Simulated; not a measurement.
# Si2Ir2Tb, PBE: a self-consistent calculation at fixed positions

Program: an electronic-structure code (development build), plane waves with its own PAW datasets. The cell is strained, with displaced atoms. It was generated, and needn't be a real material.

## Input

Lengths are in Å, energies in eV and positions fractional. Keys for the starting density, mixing and convergence are left out.

```yaml
crystal:
  lattice:
    - [0.039736, 3.875184, 0.02627]
    - [4.189308, 0.039736, -0.022718]
    - [2.142469, 1.925144, -5.161227]
  atoms:
    - { symbol: Si, position: [0.342585, 0.395803, 0.264487] }
    - { symbol: Si, position: [0.558414, 0.605953, 0.749385] }
    - { symbol: Ir, position: [0.793837, 0.259245, 0.442908] }
    - { symbol: Ir, position: [0.273998, 0.781122, 0.485647] }
    - { symbol: Tb, position: [0.939782, 0.06597, 0.011067] }
kpoints:
  mp_grid: { grid: [5, 5, 4], shift: [0.0, 0.5, 0.5] }
magnetization:
  spin_polarized: false
scf:
  occupations: { method: fermi_dirac }
  lower_state_search: "off"
hamiltonian:
  pseudopotentials: { kind: paw }
  xc: pbe
basis:
  ecutwfc: 420
```

## Result

- Free energy: -35083.5702 eV per cell, -7016.7140 eV per atom (its zero depends on the PAW datasets)
- Energy extrapolated to zero smearing: -35083.1561 eV per cell
- Valence electrons: 61
- k-points at the start of the run: 50
- Spin: not polarised

Electrons near each atom are the smooth valence density's integral over a sphere (radii in Å: Si 1.40, Ir 1.40, Tb 1.40). The spheres may overlap, only waves up to 11 Å⁻¹ are summed, and the values aren't ionic charges.

| Atom | Electrons |
|---|---|
| Si 1 | 4.82 |
| Si 2 | 4.01 |
| Ir 3 | 16.51 |
| Ir 4 | 16.44 |
| Tb 5 | 16.96 |

Long-wave Fourier components of the smooth valence density, as the integral over the cell of the density times exp(-iG·r), in electrons:

| h k l | d, Å | Re | Im |
|---|---|---|---|
| 0 0 1 | 5.162 | -11.8 | -7.31 |
| 0 1 1 | 3.896 | 5.08 | -6.85 |
| 0 1 0 | 3.866 | 11.2 | -5.80 |
| 1 0 0 | 3.643 | 11.3 | 3.80 |
| 1 0 1 | 3.612 | 12.4 | 3.55 |
| 1 1 1 | 2.873 | -5.86 | 1.58 |
| 1 -1 0 | 2.817 | -9.04 | 10.1 |
| 0 1 2 | 2.674 | 15.8 | -3.83 |
| 0 1 -1 | 2.645 | 11.9 | -3.95 |
| 1 0 -1 | 2.590 | 7.02 | 6.23 |
| 0 0 2 | 2.581 | 23.3 | 5.76 |
| 1 0 2 | 2.556 | 7.44 | 1.87 |
| 1 1 0 | 2.513 | 25.5 | -5.75 |
| 1 1 2 | 2.508 | 24.9 | -0.20 |

This state isn't known to be the ground state. Spin polarisation was switched off, and a magnetic state may lie much lower.
